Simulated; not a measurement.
# ScCo3B2LaZn5, r2SCAN: a self-consistent calculation at fixed positions

Program: an electronic-structure code (development build), plane waves with its own PAW datasets. The cell is a stack of two films. It was generated, and needn't be a real material.

## Input

Lengths are in Å, energies in eV and positions fractional. Keys for the starting density, mixing and convergence are left out.

```yaml
crystal:
  lattice:
    - [5.293367, -0.015229, -0.015369]
    - [-2.633492, -4.647538, 0.044378]
    - [-0.023083, -0.063637, 7.947021]
  atoms:
    - { symbol: Sc, position: [0.511584, 0.938416, 0.092176] }
    - { symbol: Co, position: [0.549793, 0.508139, 0.256704] }
    - { symbol: Co, position: [0.968993, 0.417805, 0.256915] }
    - { symbol: Co, position: [0.992018, 0.940737, 0.255867] }
    - { symbol: B, position: [0.196529, 0.310213, 0.104307] }
    - { symbol: B, position: [0.837287, 0.650279, 0.088894] }
    - { symbol: La, position: [0.131134, 0.727822, 0.544783] }
    - { symbol: Zn, position: [0.780385, 0.05241, 0.519216] }
    - { symbol: Zn, position: [0.463732, 0.386904, 0.532017] }
    - { symbol: Zn, position: [0.132842, 0.262177, 0.834269] }
    - { symbol: Zn, position: [0.590662, 0.240243, 0.827457] }
    - { symbol: Zn, position: [0.670807, 0.728562, 0.856938] }
kpoints:
  mp_grid: { grid: [4, 4, 3], shift: [0.5, 0.5, 0.5] }
magnetization:
  spin_polarized: false
scf:
  occupations: { method: fermi_dirac }
  lower_state_search: "off"
hamiltonian:
  pseudopotentials: { kind: paw }
  xc: r2scan
basis:
  ecutwfc: 500
```

## Result

- Free energy: -40738.7320 eV per cell, -3394.8943 eV per atom (its zero depends on the PAW datasets)
- Energy extrapolated to zero smearing: -40738.6030 eV per cell
- Valence electrons: 139
- k-points at the start of the run: 24
- Spin: not polarised

Electrons near each atom are the smooth valence density's integral over a sphere (radii in Å: Sc 1.40, Co 1.39, B 1.15, La 1.40, Zn 1.40). The spheres may overlap, only waves up to 11 Å⁻¹ are summed, and the values aren't ionic charges.

| Atom | Electrons |
|---|---|
| Sc 1 | 9.48 |
| Co 2 | 17.15 |
| Co 3 | 16.89 |
| Co 4 | 17.04 |
| B 5 | 2.72 |
| B 6 | 2.95 |
| La 7 | 8.30 |
| Zn 8 | 11.22 |
| Zn 9 | 11.37 |
| Zn 10 | 11.30 |
| Zn 11 | 11.39 |
| Zn 12 | 11.42 |

Long-wave Fourier components of the smooth valence density, as its integral over the cell times exp(-iG·r), in electrons:

| h k l | d, Å | Re | Im |
|---|---|---|---|
| 0 0 1 | 7.946 | -2.42 | -22.4 |
| 0 1 0 | 4.655 | -8.85 | -11.6 |
| 1 0 0 | 4.613 | -1.08 | 18.2 |
| 1 -1 0 | 4.590 | 21.8 | 3.49 |
| 0 1 1 | 4.045 | 12.8 | 11.4 |
| 1 -1 -1 | 3.997 | 2.60 | 6.00 |
| 1 0 1 | 3.994 | -2.14 | -16.1 |
| 0 1 -1 | 3.989 | -6.51 | -6.11 |
| 1 0 -1 | 3.985 | -8.84 | 18.2 |
| 0 0 2 | 3.973 | -27.2 | 9.45 |
| 1 -1 1 | 3.953 | -3.76 | -0.68 |
| 0 1 2 | 3.046 | 23.0 | -0.87 |
| 1 -1 -2 | 3.023 | -12.0 | -5.37 |
| 1 0 2 | 3.014 | -22.8 | -1.73 |

This state isn't known to be the ground state.
